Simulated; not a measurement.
# Cr2B, a composed functional: a self-consistent calculation at fixed positions

Program: an electronic-structure code (development build), plane waves with its own PAW datasets. The cell is a known structure type with other elements put in, at an estimated volume. It was generated, and needn't be a real material.

## Input

Lengths are in Å, energies in eV and positions fractional. Keys for the starting density, mixing and convergence are left out.

```yaml
crystal:
  lattice:
    - [0.0, 2.636542, 2.636542]
    - [2.636542, 0.0, 2.636542]
    - [2.636542, 2.636542, 0.0]
  atoms:
    - { symbol: Cr, position: [0.25, 0.25, 0.25], spin: 3.0 }
    - { symbol: Cr, position: [0.75, 0.75, 0.75], spin: -3.0 }
    - { symbol: B, position: [0.0, 0.0, 0.0], spin: 0.0 }
kpoints:
  mp_grid: { grid: [6, 6, 6], shift: [0, 0, 0] }
magnetization:
  spin_polarized: true
scf:
  occupations: { method: gaussian, width: 0.0247 }
hamiltonian:
  pseudopotentials: { kind: paw }
  xc:
    exchange: pbe
    correlation: pbe
    exx: { coeff: 0.416, omega: 0.129 }
basis:
  ecutwfc: 420
```

## Result

- Free energy: -6907.6067 eV per cell, -2302.5356 eV per atom (its zero depends on the PAW datasets)
- Energy extrapolated to zero smearing: -6907.6066 eV per cell
- Valence electrons: 31
- k-points at the start of the run: 16
- Spin: collinear
- Total spin moment of the cell: about -7.0 μB

Electrons near each atom are the smooth valence density's integral over a sphere (radii in Å: Cr 1.40, B 1.15). The spheres may overlap, only waves up to 11 Å⁻¹ are summed, and the values aren't ionic charges. The spin moments are the program's own, from other spheres that don't overlap.

| Atom | Electrons | Spin moment, μB |
|---|---|---|
| Cr 1 | 13.57 | -3.26 |
| Cr 2 | 13.57 | -3.26 |
| B 3 | 3.02 | 0.59 |

Long-wave Fourier components of the smooth valence density, as its integral over the cell times exp(-iG·r), in electrons:

| h k l | d, Å | Re | Im |
|---|---|---|---|
| 0 0 1 | 3.044 | 1.52 | 0.00 |
| 0 1 0 | 3.044 | 1.52 | 0.00 |
| 1 0 0 | 3.044 | 1.52 | 0.00 |
| 1 1 1 | 3.044 | 1.52 | 0.00 |
| 0 1 1 | 2.636 | -16.0 | 0.00 |
| 1 0 1 | 2.636 | -16.0 | 0.00 |
| 1 1 0 | 2.636 | -16.0 | 0.00 |
| 1 2 1 | 1.864 | 12.6 | 0.00 |
| 2 1 1 | 1.864 | 12.6 | 0.00 |
| 0 1 -1 | 1.864 | 12.6 | 0.00 |
| 1 0 -1 | 1.864 | 12.6 | 0.00 |
| 1 1 2 | 1.864 | 12.6 | 0.00 |
| 1 -1 0 | 1.864 | 12.6 | 0.00 |
| 0 0 2 | 1.522 | -9.33 | 0.00 |

This state isn't known to be the ground state.
